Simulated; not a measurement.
# Co2F6K2, PBE +U: a self-consistent calculation at fixed positions

Program: an electronic-structure code (development build), plane waves with its own PAW datasets. The cell is a known structure type with other elements put in, at an estimated volume. It was generated, and needn't be a real material.

## Input

Lengths are in Å, energies in eV and positions fractional. Keys for the starting density, mixing and convergence are left out.

```yaml
crystal:
  lattice:
    - [0.0, 4.21797974, 4.21797974]
    - [4.21797974, 0.0, 4.21797974]
    - [4.21797974, 4.21797974, 0.0]
  atoms:
    - { symbol: Co, position: [0.0, 0.0, 0.0], spin: 3.0 }
    - { symbol: Co, position: [0.5, 0.5, 0.5], spin: 3.0 }
    - { symbol: F, position: [0.75, 0.25, 0.25] }
    - { symbol: F, position: [0.25, 0.75, 0.75] }
    - { symbol: F, position: [0.25, 0.75, 0.25] }
    - { symbol: F, position: [0.75, 0.25, 0.75] }
    - { symbol: F, position: [0.25, 0.25, 0.75] }
    - { symbol: F, position: [0.75, 0.75, 0.25] }
    - { symbol: K, position: [0.25, 0.25, 0.25] }
    - { symbol: K, position: [0.75, 0.75, 0.75] }
kpoints:
  mp_grid: { grid: [4, 4, 4], shift: [0.0, 0.0, 0.0] }
magnetization:
  spin_polarized: true
scf:
  occupations: { method: fermi_dirac, width: 0.0685 }
  lower_state_search: full
hamiltonian:
  pseudopotentials: { kind: paw }
  xc: pbe
  hubbard:
    projectors: all-electron-ortho-atomic
    sites: [{ species: Co, l: d, u_eff: 1.8 }]
basis:
  ecutwfc: 420
```

## Result

- Free energy: -18182.7601 eV per cell, -1818.2760 eV per atom (its zero depends on the PAW datasets)
- Energy extrapolated to zero smearing: -18182.7601 eV per cell
- Valence electrons: 94
- k-points at the start of the run: 36 (the crystal's symmetry wasn't imposed)
- Spin: collinear
- Total spin moment of the cell: about 0.0 μB

Electrons near each atom are the smooth valence density's integral over a sphere (radii in Å: Co 1.39, F 0.96, K 1.40). The spheres may overlap, only waves up to 11 Å⁻¹ are summed, and the values aren't ionic charges. The spin moments are the program's own, from other spheres that don't overlap.

| Atom | Electrons | Spin moment, μB |
|---|---|---|
| Co 1 | 16.15 | -2.59 |
| Co 2 | 16.15 | 2.59 |
| F 3 | 6.69 | 0.00 |
| F 4 | 6.69 | 0.00 |
| F 5 | 6.69 | 0.00 |
| F 6 | 6.69 | 0.00 |
| F 7 | 6.69 | 0.00 |
| F 8 | 6.69 | 0.00 |
| K 9 | 7.83 | 0.00 |
| K 10 | 7.83 | 0.00 |

Long-wave Fourier components of the smooth valence density, as its integral over the cell times exp(-iG·r), in electrons:

| h k l | d, Å | Re | Im |
|---|---|---|---|
| 0 1 1 | 4.218 | 27.9 | 0.00 |
| 1 0 1 | 4.218 | 27.9 | 0.00 |
| 1 1 0 | 4.218 | 27.9 | 0.00 |
| 0 1 -1 | 2.983 | 23.7 | 0.00 |
| 1 0 -1 | 2.983 | 23.7 | 0.00 |
| 1 1 2 | 2.983 | 23.8 | 0.00 |
| 1 2 1 | 2.983 | 23.7 | 0.00 |
| 1 -1 0 | 2.983 | 23.7 | 0.00 |
| 2 1 1 | 2.983 | 23.7 | 0.00 |
| 1 1 -1 | 2.543 | -0.07 | 0.00 |
| 2 2 1 | 2.543 | 0.07 | 0.00 |
| 0 1 2 | 2.543 | -0.03 | 0.00 |
| 0 2 1 | 2.543 | 0.04 | 0.00 |
| 1 0 2 | 2.543 | -0.03 | 0.00 |

This state isn't known to be the ground state.
